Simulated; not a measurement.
# Er4Fe8, PBE: a self-consistent calculation at fixed positions

Program: an electronic-structure code (development build), plane waves with its own PAW datasets. The cell is a known structure type with other elements put in, then strained and with its atoms displaced. It was generated, and needn't be a real material.

## Input

Lengths are in Å, energies in eV and positions fractional. Keys for the starting density, mixing and convergence are left out.

```yaml
crystal:
  lattice:
    - [5.330019, -0.039256, 0.003634]
    - [-2.699006, 4.447401, 0.016984]
    - [0.006039, 0.036079, 8.143839]
  atoms:
    - { symbol: Er, position: [0.324709, 0.660675, 0.549475] }
    - { symbol: Er, position: [0.702253, 0.361402, 0.064058] }
    - { symbol: Er, position: [0.328848, 0.649051, 0.920288] }
    - { symbol: Er, position: [0.678827, 0.333547, 0.427536] }
    - { symbol: Fe, position: [0.989721, 0.003249, 0.495565] }
    - { symbol: Fe, position: [0.003627, 0.001799, 0.016235] }
    - { symbol: Fe, position: [0.179143, 0.324359, 0.248964] }
    - { symbol: Fe, position: [0.815154, 0.165867, 0.739656] }
    - { symbol: Fe, position: [0.649904, 0.835377, 0.259721] }
    - { symbol: Fe, position: [0.828845, 0.651825, 0.749775] }
    - { symbol: Fe, position: [0.150174, 0.853465, 0.25508] }
    - { symbol: Fe, position: [0.350109, 0.187403, 0.762972] }
kpoints:
  mp_grid: { grid: [4, 4, 3], shift: [0.5, 0.5, 0.5] }
magnetization:
  spin_polarized: false
scf:
  occupations: { method: fermi_dirac }
  lower_state_search: "off"
hamiltonian:
  pseudopotentials: { kind: paw }
  xc: pbe
basis:
  ecutwfc: 420
```

## Result

- Free energy: -84185.6558 eV per cell, -7015.4713 eV per atom (its zero depends on the PAW datasets)
- Energy extrapolated to zero smearing: -84184.3710 eV per cell
- Valence electrons: 216
- k-points at the start of the run: 24
- Spin: not polarised

Electrons near each atom are the smooth valence density's integral over a sphere (radii in Å: Er 1.40, Fe 1.40). The spheres may overlap, only waves up to 11 Å⁻¹ are summed, and the values aren't ionic charges.

| Atom | Electrons |
|---|---|
| Er 1 | 20.20 |
| Er 2 | 20.18 |
| Er 3 | 20.16 |
| Er 4 | 20.20 |
| Fe 5 | 15.78 |
| Fe 6 | 15.76 |
| Fe 7 | 15.85 |
| Fe 8 | 15.69 |
| Fe 9 | 15.76 |
| Fe 10 | 15.71 |
| Fe 11 | 15.84 |
| Fe 12 | 15.68 |

Long-wave Fourier components of the smooth valence density, as its integral over the cell times exp(-iG·r), in electrons:

| h k l | d, Å | Re | Im |
|---|---|---|---|
| 0 0 1 | 8.144 | -2.25 | -2.95 |
| 1 -1 0 | 4.597 | 5.56 | 0.09 |
| 1 0 0 | 4.536 | 7.44 | 3.28 |
| 0 1 0 | 4.427 | 0.07 | -2.89 |
| 0 0 2 | 4.072 | -7.15 | 6.41 |
| 1 -1 -1 | 4.009 | 4.43 | 0.49 |
| 1 -1 1 | 3.998 | 1.62 | -8.66 |
| 1 0 1 | 3.973 | 1.53 | -5.33 |
| 1 0 -1 | 3.953 | 1.39 | 3.91 |
| 0 1 1 | 3.904 | -3.25 | -7.61 |
| 0 1 -1 | 3.876 | -3.54 | 4.25 |
| 1 -1 -2 | 3.053 | -8.84 | 5.76 |
| 1 -1 2 | 3.043 | -10.7 | 3.17 |
| 1 0 2 | 3.039 | 3.54 | -8.04 |

This state isn't known to be the ground state.
